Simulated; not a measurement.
# Co2TiGa, a composed functional: a self-consistent calculation at fixed positions

Program: an electronic-structure code (development build), plane waves with its own PAW datasets. The cell is a known structure type with other elements put in, at an estimated volume. It was generated, and needn't be a real material.

## Input

Lengths are in Å, energies in eV and positions fractional. Keys for the starting density, mixing and convergence are left out.

```yaml
crystal:
  lattice:
    - [0.0, 2.894807, 2.894807]
    - [2.894807, 0.0, 2.894807]
    - [2.894807, 2.894807, 0.0]
  atoms:
    - { symbol: Co, position: [0.25, 0.25, 0.25], spin: 3.0 }
    - { symbol: Co, position: [0.75, 0.75, 0.75], spin: 3.0 }
    - { symbol: Ti, position: [0.5, 0.5, 0.5], spin: 1.0 }
    - { symbol: Ga, position: [0.0, 0.0, 0.0] }
kpoints:
  mp_grid: { grid: [5, 5, 5], shift: [0, 0, 0] }
magnetization:
  spin_polarized: true
scf:
  occupations: { method: gaussian, width: 0.0622 }
hamiltonian:
  pseudopotentials: { kind: paw }
  xc:
    exchange: hjs_pbesol
    correlation: pbesol
    exx: { coeff: 0.216, omega: 0.155 }
basis:
  ecutwfc: 420
```

## Result

- Free energy: -16434.2648 eV per cell, -4108.5662 eV per atom (its zero depends on the PAW datasets)
- Energy extrapolated to zero smearing: -16434.2626 eV per cell
- Valence electrons: 59
- k-points at the start of the run: 10
- Spin: collinear
- Total spin moment of the cell: about 1.1 μB

Electrons near each atom are the smooth valence density's integral over a sphere (radii in Å: Co 1.39, Ti 1.40, Ga 1.40). The spheres may overlap, only waves up to 11 Å⁻¹ are summed, and the values aren't ionic charges. The spin moments are the program's own, from other spheres that don't overlap.

| Atom | Electrons | Spin moment, μB |
|---|---|---|
| Co 1 | 16.95 | 1.10 |
| Co 2 | 16.95 | 1.10 |
| Ti 3 | 11.12 | -0.59 |
| Ga 4 | 12.48 | -0.05 |

Long-wave Fourier components of the smooth valence density, as its integral over the cell times exp(-iG·r), in electrons:

| h k l | d, Å | Re | Im |
|---|---|---|---|
| 0 1 0 | 3.343 | 1.77 | 0.00 |
| 1 0 0 | 3.343 | 1.77 | 0.00 |
| 0 0 1 | 3.343 | 1.77 | 0.00 |
| 1 1 1 | 3.343 | 1.77 | 0.00 |
| 0 1 1 | 2.895 | -8.88 | 0.00 |
| 1 0 1 | 2.895 | -8.88 | 0.00 |
| 1 1 0 | 2.895 | -8.88 | 0.00 |
| 0 1 -1 | 2.047 | 31.4 | 0.00 |
| 1 0 -1 | 2.047 | 31.4 | 0.00 |
| 1 1 2 | 2.047 | 31.4 | 0.00 |
| 1 2 1 | 2.047 | 31.4 | 0.00 |
| 1 -1 0 | 2.047 | 31.4 | 0.00 |
| 2 1 1 | 2.047 | 31.4 | 0.00 |
| 0 1 2 | 1.746 | 2.29 | 0.00 |

This state isn't known to be the ground state.
